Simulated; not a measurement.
# Te4SeLa2, PBEsol: a self-consistent calculation at fixed positions

Program: an electronic-structure code (development build), plane waves with its own PAW datasets. The cell is a crystal's, with a point defect. It was generated, and needn't be a real material.

## Input

Lengths are in Å, energies in eV and positions fractional. Keys for the starting density, mixing and convergence are left out.

```yaml
crystal:
  lattice:
    - [4.295397, 4.6e-05, 9.3e-05]
    - [2.147564, -12.699596, 8.1e-05]
    - [-9.4e-05, 1.2e-05, -4.30714]
  atoms:
    - { symbol: Te, position: [0.961313, 0.119757, 0.686835] }
    - { symbol: Te, position: [0.984727, 0.855254, 0.261148] }
    - { symbol: Te, position: [0.551125, 0.865288, 0.740034] }
    - { symbol: Te, position: [0.532336, 0.155557, 0.338823] }
    - { symbol: Se, position: [0.248223, 0.406906, 0.78528] }
    - { symbol: La, position: [0.187949, 0.63968, 0.660232] }
    - { symbol: La, position: [0.945823, 0.344661, 0.328856] }
kpoints:
  mp_grid: { grid: [4, 2, 4], shift: [0.5, 0.0, 0.5] }
magnetization:
  spin_polarized: false
scf:
  occupations: { method: fermi_dirac, width: 0.0103 }
  lower_state_search: "off"
hamiltonian:
  pseudopotentials: { kind: paw }
  xc: pbesol
basis:
  ecutwfc: 420
```

## Result

- Free energy: -45355.6643 eV per cell, -6479.3806 eV per atom (its zero depends on the PAW datasets)
- Energy extrapolated to zero smearing: -45355.6636 eV per cell
- Valence electrons: 102
- k-points at the start of the run: 16
- Spin: not polarised

Electrons near each atom are the smooth valence density's integral over a sphere (radii in Å: Te 1.40, Se 1.40, La 1.40). The spheres may overlap, only waves up to 11 Å⁻¹ are summed, and the values aren't ionic charges.

| Atom | Electrons |
|---|---|
| Te 1 | 14.31 |
| Te 2 | 14.10 |
| Te 3 | 14.08 |
| Te 4 | 14.37 |
| Se 5 | 15.22 |
| La 6 | 8.11 |
| La 7 | 8.32 |

Long-wave Fourier components of the smooth valence density, as its integral over the cell times exp(-iG·r), in electrons:

| h k l | d, Å | Re | Im |
|---|---|---|---|
| 0 1 0 | 12.700 | 14.3 | -8.83 |
| 0 2 0 | 6.350 | -8.47 | 13.5 |
| 0 0 1 | 4.307 | -16.2 | 13.4 |
| 1 0 0 | 4.235 | 8.94 | -6.51 |
| 1 1 0 | 4.235 | -4.14 | 19.4 |
| 0 3 0 | 4.233 | -25.8 | -11.3 |
| 0 1 -1 | 4.079 | -4.73 | 13.2 |
| 0 1 1 | 4.079 | -8.16 | -2.40 |
| 1 -1 0 | 3.831 | -1.69 | 19.3 |
| 1 2 0 | 3.831 | 6.20 | -3.40 |
| 0 2 -1 | 3.564 | 5.99 | -0.08 |
| 0 2 1 | 3.564 | 3.37 | 21.7 |
| 1 -2 0 | 3.280 | -4.29 | -7.69 |
| 1 3 0 | 3.280 | -1.07 | -18.5 |

This state isn't known to be the ground state.
